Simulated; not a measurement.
# Fe2P, PBE: a self-consistent calculation at fixed positions

Program: an electronic-structure code (development build), plane waves with its own PAW datasets. The cell is a known structure type with other elements put in, then strained and with its atoms displaced. It was generated, and needn't be a real material.

## Input

Lengths are in Å, energies in eV and positions fractional. Keys for the starting density, mixing and convergence are left out.

```yaml
crystal:
  lattice:
    - [0.000348, 3.684219, 0.091488]
    - [3.699271, 0.000348, -0.035713]
    - [1.893234, 1.731038, -4.536781]
  atoms:
    - { symbol: Fe, position: [0.748822, 0.248661, 0.486587] }
    - { symbol: Fe, position: [0.250348, 0.746676, 0.512308] }
    - { symbol: P, position: [0.034486, 0.999496, 0.974568] }
kpoints:
  mp_grid: { grid: [5, 5, 4], shift: [0.5, 0.5, 0.5] }
magnetization:
  spin_polarized: false
scf:
  occupations: { method: fermi_dirac }
  lower_state_search: "off"
hamiltonian:
  pseudopotentials: { kind: paw }
  xc: pbe
basis:
  ecutwfc: 420
```

## Result

- Free energy: -9711.8712 eV per cell, -3237.2904 eV per atom (its zero depends on the PAW datasets)
- Energy extrapolated to zero smearing: -9711.6991 eV per cell
- Valence electrons: 37
- k-points at the start of the run: 50
- Spin: not polarised

Electrons near each atom are the smooth valence density's integral over a sphere (radii in Å: Fe 1.40, P 1.39). The spheres may overlap, only waves up to 11 Å⁻¹ are summed, and the values aren't ionic charges.

| Atom | Electrons |
|---|---|
| Fe 1 | 15.19 |
| Fe 2 | 15.21 |
| P 3 | 3.94 |

Long-wave Fourier components of the smooth valence density, as its integral over the cell times exp(-iG·r), in electrons:

| h k l | d, Å | Re | Im |
|---|---|---|---|
| 0 0 1 | 4.560 | -24.0 | 0.44 |
| 1 0 0 | 3.473 | 2.00 | -0.48 |
| 0 1 1 | 3.451 | 0.30 | 0.32 |
| 0 1 0 | 3.405 | 1.96 | 0.00 |
| 1 0 1 | 3.357 | 4.12 | -0.10 |
| 1 1 1 | 2.610 | -19.6 | -0.49 |
| 1 -1 0 | 2.608 | -19.7 | -0.01 |
| 1 0 -1 | 2.403 | -0.74 | -0.30 |
| 0 1 2 | 2.371 | 3.71 | 0.30 |
| 0 1 -1 | 2.327 | 2.29 | -0.09 |
| 1 -1 -1 | 2.312 | 19.7 | -0.54 |
| 1 0 2 | 2.289 | -2.55 | 0.05 |
| 1 1 0 | 2.287 | 19.5 | 0.21 |
| 0 0 2 | 2.280 | 19.3 | 0.33 |

This state isn't known to be the ground state.
